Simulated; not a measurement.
# O6Ca2Pt2, PBE: a self-consistent calculation at fixed positions

Program: an electronic-structure code (development build), plane waves with its own PAW datasets. The cell matches entry 4343862 of the Crystallography Open Database, at 0.990 times its volume per atom.

## Input

Lengths are in Å, energies in eV and positions fractional. Keys for the starting density, mixing and convergence are left out.

```yaml
crystal:
  lattice:
    - [3.112219, 0.0, 0.0]
    - [1.556109, -4.938575, 0.0]
    - [0.0, 0.0, -7.320072]
  atoms:
    - { symbol: O, position: [0.916, 0.168, 0.75] }
    - { symbol: O, position: [0.084, 0.832, 0.25] }
    - { symbol: Ca, position: [0.2508, 0.4984, 0.75] }
    - { symbol: Ca, position: [0.7492, 0.5016, 0.25] }
    - { symbol: O, position: [0.6245, 0.751, 0.9553] }
    - { symbol: O, position: [0.3755, 0.249, 0.4553] }
    - { symbol: O, position: [0.3755, 0.249, 0.0447] }
    - { symbol: O, position: [0.6245, 0.751, 0.5447] }
    - { symbol: Pt, position: [0.0, 0.0, 0.0] }
    - { symbol: Pt, position: [0.0, 0.0, 0.5] }
kpoints:
  mp_grid: { grid: [6, 4, 3], shift: [0.0, 0.0, 0.0] }
magnetization:
  spin_polarized: false
scf:
  occupations: { method: fermi_dirac, width: 0.0849 }
  lower_state_search: "off"
hamiltonian:
  pseudopotentials: { kind: paw }
  xc: pbe
basis:
  ecutwfc: 420
```

## Result

- Free energy: -32085.0879 eV per cell, -3208.5088 eV per atom (its zero depends on the PAW datasets)
- Energy extrapolated to zero smearing: -32085.0879 eV per cell
- Valence electrons: 92
- k-points at the start of the run: 28
- Spin: not polarised

Electrons near each atom are the smooth valence density's integral over a sphere (radii in Å: O 0.95, Ca 1.40, Pt 1.40). The spheres may overlap, only waves up to 11 Å⁻¹ are summed, and the values aren't ionic charges.

| Atom | Electrons |
|---|---|
| O 1 | 5.75 |
| O 2 | 5.75 |
| Ca 3 | 8.68 |
| Ca 4 | 8.68 |
| O 5 | 5.72 |
| O 6 | 5.72 |
| O 7 | 5.72 |
| O 8 | 5.72 |
| Pt 9 | 17.57 |
| Pt 10 | 17.57 |

Long-wave Fourier components of the smooth valence density, as its integral over the cell times exp(-iG·r), in electrons:

| h k l | d, Å | Re | Im |
|---|---|---|---|
| 0 1 0 | 4.939 | 19.1 | 0.00 |
| 0 1 1 | 4.094 | 3.46 | 0.00 |
| 0 1 -1 | 4.094 | -3.46 | 0.00 |
| 0 0 2 | 3.660 | 18.4 | 0.00 |
| 1 0 0 | 2.968 | 16.1 | 0.00 |
| 1 1 0 | 2.968 | 16.1 | 0.00 |
| 0 1 2 | 2.941 | 27.7 | 0.00 |
| 0 1 -2 | 2.941 | 27.7 | 0.00 |
| 1 0 1 | 2.751 | 2.94 | 0.00 |
| 1 0 -1 | 2.751 | -2.94 | 0.00 |
| 1 1 1 | 2.751 | -2.94 | 0.00 |
| 1 1 -1 | 2.751 | 2.94 | 0.00 |
| 0 2 0 | 2.469 | 7.30 | 0.00 |
| 0 2 1 | 2.340 | 5.94 | 0.00 |

This state isn't known to be the ground state.
